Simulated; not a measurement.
# NaO2F, PBE: a self-consistent calculation at fixed positions

Program: an electronic-structure code (development build), plane waves with its own PAW datasets. The system is an isolated atom, molecule or cluster in a periodic box.

## Input

Lengths are in Å, energies in eV and positions fractional. Keys for the starting density, mixing and convergence are left out.

```yaml
crystal:
  lattice:
    - [14.535871, 0.0, 0.0]
    - [0.0, 14.535871, 0.0]
    - [0.0, 0.0, 14.535871]
  atoms:
    - { symbol: Na, position: [0.5, 0.5, 0.5] }
    - { symbol: O, position: [0.646598123, 0.5, 0.5] }
    - { symbol: O, position: [0.426700939, 0.626957699, 0.5] }
    - { symbol: F, position: [0.425452454, 0.370879862, 0.5] }
kpoints:
  mp_grid: { grid: [1, 1, 1], shift: [0.0, 0.0, 0.0] }
magnetization:
  spin_polarized: false
scf:
  occupations: { method: fermi_dirac, width: 0.0189 }
  lower_state_search: "off"
hamiltonian:
  pseudopotentials: { kind: paw }
  xc: pbe
basis:
  ecutwfc: 420
```

## Result

- Free energy: -3416.4585 eV per cell, -854.1146 eV per atom (its zero depends on the PAW datasets)
- Energy extrapolated to zero smearing: -3416.4021 eV per cell
- Valence electrons: 28
- k-points at the start of the run: 1
- Spin: not polarised

Electrons near each atom are the smooth valence density's integral over a sphere (radii in Å: Na 1.40, O 0.95, F 0.96). The spheres may overlap, only waves up to 11 Å⁻¹ are summed, and the values aren't ionic charges.

| Atom | Electrons |
|---|---|
| Na 1 | 8.48 |
| O 2 | 5.12 |
| O 3 | 5.12 |
| F 4 | 6.45 |

Long-wave Fourier components of the smooth valence density, as its integral over the cell times exp(-iG·r), in electrons:

| h k l | d, Å | Re | Im |
|---|---|---|---|
| 0 0 1 | 14.536 | -27.6 | 0.00 |
| 0 1 0 | 14.536 | -23.5 | -0.90 |
| 1 0 0 | 14.536 | -23.8 | -1.13 |
| 0 1 1 | 10.278 | 23.2 | 0.90 |
| 0 1 -1 | 10.278 | 23.2 | 0.90 |
| 1 0 1 | 10.278 | 23.5 | 1.12 |
| 1 0 -1 | 10.278 | 23.5 | 1.12 |
| 1 1 0 | 10.278 | 19.4 | 0.10 |
| 1 -1 0 | 10.278 | 20.3 | -1.47 |
| 1 1 1 | 8.392 | -19.2 | -0.12 |
| 1 1 -1 | 8.392 | -19.2 | -0.12 |
| 1 -1 1 | 8.392 | -20.1 | 1.45 |
| 1 -1 -1 | 8.392 | -20.1 | 1.45 |
| 0 0 2 | 7.268 | 26.5 | 0.00 |

This state isn't known to be the ground state.
